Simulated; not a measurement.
# Ga2ErOs2, r2SCAN: a self-consistent calculation at fixed positions

Program: an electronic-structure code (development build), plane waves with its own PAW datasets. The cell is a known structure type with other elements put in, then strained and with its atoms displaced. It was generated, and needn't be a real material.

## Input

Lengths are in Å, energies in eV and positions fractional. Keys for the starting density, mixing and convergence are left out.

```yaml
crystal:
  lattice:
    - [-0.007973, 4.308419, 0.014112]
    - [4.404216, -0.007973, -0.004307]
    - [2.203162, 2.133705, -5.114802]
  atoms:
    - { symbol: Ga, position: [0.348102, 0.37301, 0.264438] }
    - { symbol: Ga, position: [0.570539, 0.628487, 0.771056] }
    - { symbol: Er, position: [0.99288, 0.969381, 0.005498] }
    - { symbol: Os, position: [0.753108, 0.208887, 0.524313] }
    - { symbol: Os, position: [0.241862, 0.763584, 0.505507] }
kpoints:
  mp_grid: { grid: [5, 5, 4], shift: [0.0, 0.5, 0.5] }
magnetization:
  spin_polarized: false
scf:
  occupations: { method: fermi_dirac }
  lower_state_search: standard
hamiltonian:
  pseudopotentials: { kind: paw }
  xc: r2scan
basis:
  ecutwfc: 500
```

## Result

- Free energy: -42472.6040 eV per cell, -8494.5208 eV per atom (its zero depends on the PAW datasets)
- Energy extrapolated to zero smearing: -42472.3657 eV per cell
- Valence electrons: 80
- k-points at the start of the run: 50
- Spin: not polarised

Electrons near each atom are the smooth valence density's integral over a sphere (radii in Å: Ga 1.40, Er 1.40, Os 1.40). The spheres may overlap, only waves up to 11 Å⁻¹ are summed, and the values aren't ionic charges.

| Atom | Electrons |
|---|---|
| Ga 1 | 12.53 |
| Ga 2 | 12.55 |
| Er 3 | 19.84 |
| Os 4 | 14.79 |
| Os 5 | 14.79 |

Long-wave Fourier components of the smooth valence density, as its integral over the cell times exp(-iG·r), in electrons:

| h k l | d, Å | Re | Im |
|---|---|---|---|
| 0 0 1 | 5.120 | -7.05 | 1.77 |
| 0 1 1 | 4.049 | -1.07 | 4.49 |
| 0 1 0 | 4.043 | 6.13 | 3.68 |
| 1 0 0 | 3.980 | 2.25 | -3.26 |
| 1 0 1 | 3.962 | 1.14 | -1.62 |
| 1 -1 0 | 3.085 | 14.1 | 3.91 |
| 1 1 1 | 3.074 | 14.1 | 5.42 |
| 0 1 2 | 2.700 | 25.3 | -0.99 |
| 0 1 -1 | 2.695 | 21.5 | 3.64 |
| 1 0 -1 | 2.684 | 23.7 | 4.93 |
| 1 0 2 | 2.667 | 28.3 | -0.33 |
| 1 -1 -1 | 2.650 | 30.8 | -0.40 |
| 1 1 0 | 2.639 | 29.5 | 4.99 |
| 1 -1 1 | 2.636 | 26.5 | -5.12 |

This state isn't known to be the ground state.
